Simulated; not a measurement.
# Li8H8Rh5Sb3Mn3, RPBE: a self-consistent calculation at fixed positions

Program: an electronic-structure code (development build), plane waves with its own PAW datasets. The cell is a stack of two films. It was generated, and needn't be a real material.

## Input

Lengths are in Å, energies in eV and positions fractional. Keys for the starting density, mixing and convergence are left out.

```yaml
crystal:
  lattice:
    - [4.617346, 0.063555, -0.030476]
    - [1.883898, -3.668647, -0.067522]
    - [-0.132794, 0.295008, 19.922078]
  atoms:
    - { symbol: Li, position: [0.007478, 0.496404, 0.125109] }
    - { symbol: Li, position: [0.020549, 0.968226, 0.354782] }
    - { symbol: Li, position: [0.223391, 0.863877, 0.021492] }
    - { symbol: Li, position: [0.187884, 0.353955, 0.255406] }
    - { symbol: Li, position: [0.644199, 0.129948, 0.07291] }
    - { symbol: Li, position: [0.621896, 0.648924, 0.307329] }
    - { symbol: Li, position: [0.434691, 0.736549, 0.165629] }
    - { symbol: Li, position: [0.447877, 0.259757, 0.403578] }
    - { symbol: H, position: [0.581912, 0.694898, 0.056988] }
    - { symbol: H, position: [0.599867, 0.16128, 0.304368] }
    - { symbol: H, position: [0.462739, 0.250733, 0.164686] }
    - { symbol: H, position: [0.48332, 0.735858, 0.39538] }
    - { symbol: H, position: [0.06459, 0.960226, 0.125518] }
    - { symbol: H, position: [0.055009, 0.421291, 0.359274] }
    - { symbol: H, position: [0.179127, 0.418694, 0.033772] }
    - { symbol: H, position: [0.161743, 0.902323, 0.26873] }
    - { symbol: Rh, position: [0.84026, 0.054035, 0.214884] }
    - { symbol: Rh, position: [0.837804, 0.540106, 0.445788] }
    - { symbol: Sb, position: [0.867287, 0.258702, 0.544008] }
    - { symbol: Sb, position: [0.166631, 0.574627, 0.70537] }
    - { symbol: Sb, position: [0.526012, 0.90916, 0.870249] }
    - { symbol: Rh, position: [0.193274, 0.595043, 0.579948] }
    - { symbol: Rh, position: [0.522967, 0.909519, 0.749203] }
    - { symbol: Rh, position: [0.860782, 0.246429, 0.912974] }
    - { symbol: Mn, position: [0.532675, 0.899103, 0.623871] }
    - { symbol: Mn, position: [0.899611, 0.221607, 0.785386] }
    - { symbol: Mn, position: [0.212746, 0.538211, 0.951225] }
kpoints:
  mp_grid: { grid: [4, 5, 1], shift: [0.5, 0.5, 0.0] }
magnetization:
  spin_polarized: false
scf:
  occupations: { method: fermi_dirac }
  lower_state_search: "off"
hamiltonian:
  pseudopotentials: { kind: paw }
  xc: rpbe
basis:
  ecutwfc: 420
```

## Result

- Free energy: -65012.0517 eV per cell, -2407.8538 eV per atom (its zero depends on the PAW datasets)
- Energy extrapolated to zero smearing: -65011.6440 eV per cell
- Valence electrons: 207
- k-points at the start of the run: 10
- Spin: not polarised

Electrons near each atom are the smooth valence density's integral over a sphere (radii in Å: Li 1.40, H 0.66, Rh 1.40, Sb 1.40, Mn 1.40). The spheres may overlap, only waves up to 11 Å⁻¹ are summed, and the values aren't ionic charges.

| Atom | Electrons |
|---|---|
| Li 1 | 2.82 |
| Li 2 | 2.90 |
| Li 3 | 3.61 |
| Li 4 | 2.95 |
| Li 5 | 2.74 |
| Li 6 | 2.88 |
| Li 7 | 2.96 |
| Li 8 | 2.88 |
| H 9 | 0.65 |
| H 10 | 0.63 |
| H 11 | 0.67 |
| H 12 | 0.67 |
| H 13 | 0.65 |
| H 14 | 0.65 |
| H 15 | 0.67 |
| H 16 | 0.71 |
| Rh 17 | 16.28 |
| Rh 18 | 16.41 |
| Sb 19 | 13.41 |
| Sb 20 | 13.23 |
| Sb 21 | 13.30 |
| Rh 22 | 16.45 |
| Rh 23 | 16.55 |
| Rh 24 | 16.31 |
| Mn 25 | 14.32 |
| Mn 26 | 14.33 |
| Mn 27 | 14.44 |

Long-wave Fourier components of the smooth valence density, as its integral over the cell times exp(-iG·r), in electrons:

| h k l | d, Å | Re | Im |
|---|---|---|---|
| 0 0 1 | 19.914 | -8.92 | 48.5 |
| 0 0 2 | 9.957 | -5.96 | 2.15 |
| 0 0 3 | 6.638 | -13.2 | 26.5 |
| 0 0 4 | 4.979 | 5.70 | 18.8 |
| 1 0 0 | 4.136 | 14.6 | 15.9 |
| 1 0 1 | 4.051 | 7.52 | -18.2 |
| 1 0 -1 | 4.049 | -15.1 | 7.39 |
| 0 0 5 | 3.983 | 12.3 | 20.6 |
| 1 0 2 | 3.822 | -4.95 | -1.35 |
| 1 0 -2 | 3.818 | 30.3 | -11.2 |
| 0 1 0 | 3.693 | -0.87 | -1.16 |
| 1 1 0 | 3.687 | -2.48 | -4.57 |
| 0 1 -1 | 3.651 | 22.1 | -12.5 |
| 1 1 -1 | 3.643 | 2.81 | 21.3 |

This state isn't known to be the ground state.
